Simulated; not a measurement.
# Na2Be2H6, PBE: a self-consistent calculation at fixed positions

Program: an electronic-structure code (development build), plane waves with its own PAW datasets. The cell is strained, with displaced atoms. It was generated, and needn't be a real material.

## Input

Lengths are in Å, energies in eV and positions fractional. Keys for the starting density, mixing and convergence are left out.

```yaml
crystal:
  lattice:
    - [6.4685, -0.026393, -0.008375]
    - [-0.013197, 3.261781, -2.5e-05]
    - [-0.004188, -2.5e-05, 3.218501]
  atoms:
    - { symbol: Na, position: [0.243996, 0.497884, 0.499317] }
    - { symbol: Na, position: [0.750468, 0.457147, 0.49392] }
    - { symbol: Be, position: [0.99832, 0.023866, 0.980801] }
    - { symbol: Be, position: [0.500871, 0.034649, 0.022672] }
    - { symbol: H, position: [0.02631, 0.01763, 0.491883] }
    - { symbol: H, position: [0.508384, 0.039966, 0.55887] }
    - { symbol: H, position: [0.252728, 0.064182, 0.992829] }
    - { symbol: H, position: [0.767574, 0.013796, 0.028963] }
    - { symbol: H, position: [0.004231, 0.50641, 0.025541] }
    - { symbol: H, position: [0.484596, 0.510636, 0.962356] }
kpoints:
  mp_grid: { grid: [3, 6, 6], shift: [0.5, 0.5, 0.0] }
magnetization:
  spin_polarized: false
scf:
  occupations: { method: gaussian, width: 0.0226 }
  lower_state_search: "off"
hamiltonian:
  pseudopotentials: { kind: paw }
  xc: pbe
basis:
  ecutwfc: 420
```

## Result

- Free energy: -3253.4647 eV per cell, -325.3465 eV per atom (its zero depends on the PAW datasets)
- Energy extrapolated to zero smearing: -3253.4647 eV per cell
- Valence electrons: 28
- k-points at the start of the run: 54
- Spin: not polarised

Electrons near each atom are the smooth valence density's integral over a sphere (radii in Å: Na 1.40, Be 1.31, H 0.66). The spheres may overlap, only waves up to 11 Å⁻¹ are summed, and the values aren't ionic charges.

| Atom | Electrons |
|---|---|
| Na 1 | 8.57 |
| Na 2 | 8.54 |
| Be 3 | 2.36 |
| Be 4 | 2.26 |
| H 5 | 0.73 |
| H 6 | 0.73 |
| H 7 | 0.72 |
| H 8 | 0.73 |
| H 9 | 0.72 |
| H 10 | 0.71 |

Long-wave Fourier components of the smooth valence density, as its integral over the cell times exp(-iG·r), in electrons:

| h k l | d, Å | Re | Im |
|---|---|---|---|
| 1 0 0 | 6.468 | 0.43 | -0.22 |
| 0 1 0 | 3.262 | -10.7 | -2.81 |
| 2 0 0 | 3.234 | -10.9 | -0.48 |
| 0 0 1 | 3.219 | -10.8 | -0.09 |
| 1 -1 0 | 2.922 | -1.63 | 0.19 |
| 1 1 0 | 2.903 | 1.27 | 0.40 |
| 1 0 -1 | 2.885 | -0.60 | 0.46 |
| 1 0 1 | 2.878 | 0.16 | -0.48 |
| 2 -1 0 | 2.306 | 10.6 | -1.41 |
| 0 1 -1 | 2.291 | 10.6 | 1.18 |
| 0 1 1 | 2.291 | 10.6 | 1.85 |
| 2 1 0 | 2.287 | 10.6 | 1.93 |
| 2 0 -1 | 2.284 | 10.8 | 0.34 |
| 2 0 1 | 2.278 | 10.8 | 1.50 |

This state isn't known to be the ground state.
